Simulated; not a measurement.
# Sb2In2, a composed functional: a self-consistent calculation at fixed positions

Program: an electronic-structure code (development build), plane waves with its own PAW datasets. The cell is strained, with displaced atoms. It was generated, and needn't be a real material.

## Input

Lengths are in Å, energies in eV and positions fractional. Keys for the starting density, mixing and convergence are left out.

```yaml
crystal:
  lattice:
    - [5.993787, 0.037181, 0.272131]
    - [0.03487, 5.453903, 0.092957]
    - [0.145927, 0.05315, 3.070065]
  atoms:
    - { symbol: Sb, position: [0.993982, 0.485623, 0.140085] }
    - { symbol: Sb, position: [0.501374, 0.969854, 0.801706] }
    - { symbol: In, position: [0.998914, 0.994524, 0.972156] }
    - { symbol: In, position: [0.491055, 0.510955, 0.022519] }
kpoints:
  mp_grid: { grid: [2, 2, 4], shift: [0, 0, 0] }
magnetization:
  spin_polarized: false
scf:
  occupations: { method: fermi_dirac, width: 0.0181 }
hamiltonian:
  pseudopotentials: { kind: paw }
  xc: { exchange: pbe, correlation: pbe, exx: { coeff: 0.218 } }
basis:
  ecutwfc: 420
```

## Result

The hybrid ran on the mesh above. Its free energy and density were then corrected to a 3×4×6 mesh, by adding the change that a PBE run showed between the two meshes.

- Free energy: -24175.4001 eV per cell, -6043.8500 eV per atom (its zero depends on the PAW datasets)
- Valence electrons: 56
- k-points at the start of the run: 12
- Spin: not polarised

Electrons near each atom are the smooth valence density's integral over a sphere (radii in Å: Sb 1.40, In 1.40). The spheres may overlap, only waves up to 11 Å⁻¹ are summed, and the values aren't ionic charges.

| Atom | Electrons |
|---|---|
| Sb 1 | 13.15 |
| Sb 2 | 13.17 |
| In 3 | 11.53 |
| In 4 | 11.56 |

Long-wave Fourier components of the smooth valence density, as its integral over the cell times exp(-iG·r), in electrons:

| h k l | d, Å | Re | Im |
|---|---|---|---|
| 1 0 0 | 5.974 | 0.01 | 0.05 |
| 0 1 0 | 5.451 | -0.15 | 2.31 |
| 1 1 0 | 4.047 | -2.81 | -3.07 |
| 1 -1 0 | 4.006 | -2.90 | 3.59 |
| 0 0 1 | 3.059 | 23.8 | 1.86 |
| 2 0 0 | 2.987 | 32.5 | 1.46 |
| 1 0 1 | 2.831 | 2.76 | -12.4 |
| 0 2 0 | 2.726 | 29.2 | 3.98 |
| 0 1 1 | 2.707 | -4.63 | 16.7 |
| 2 1 0 | 2.631 | -0.01 | 0.12 |
| 0 1 -1 | 2.630 | -0.61 | -14.8 |
| 1 0 -1 | 2.626 | 2.38 | 11.3 |
| 2 -1 0 | 2.608 | -0.05 | -2.81 |
| 1 1 1 | 2.550 | 5.95 | -1.99 |

This state isn't known to be the ground state.
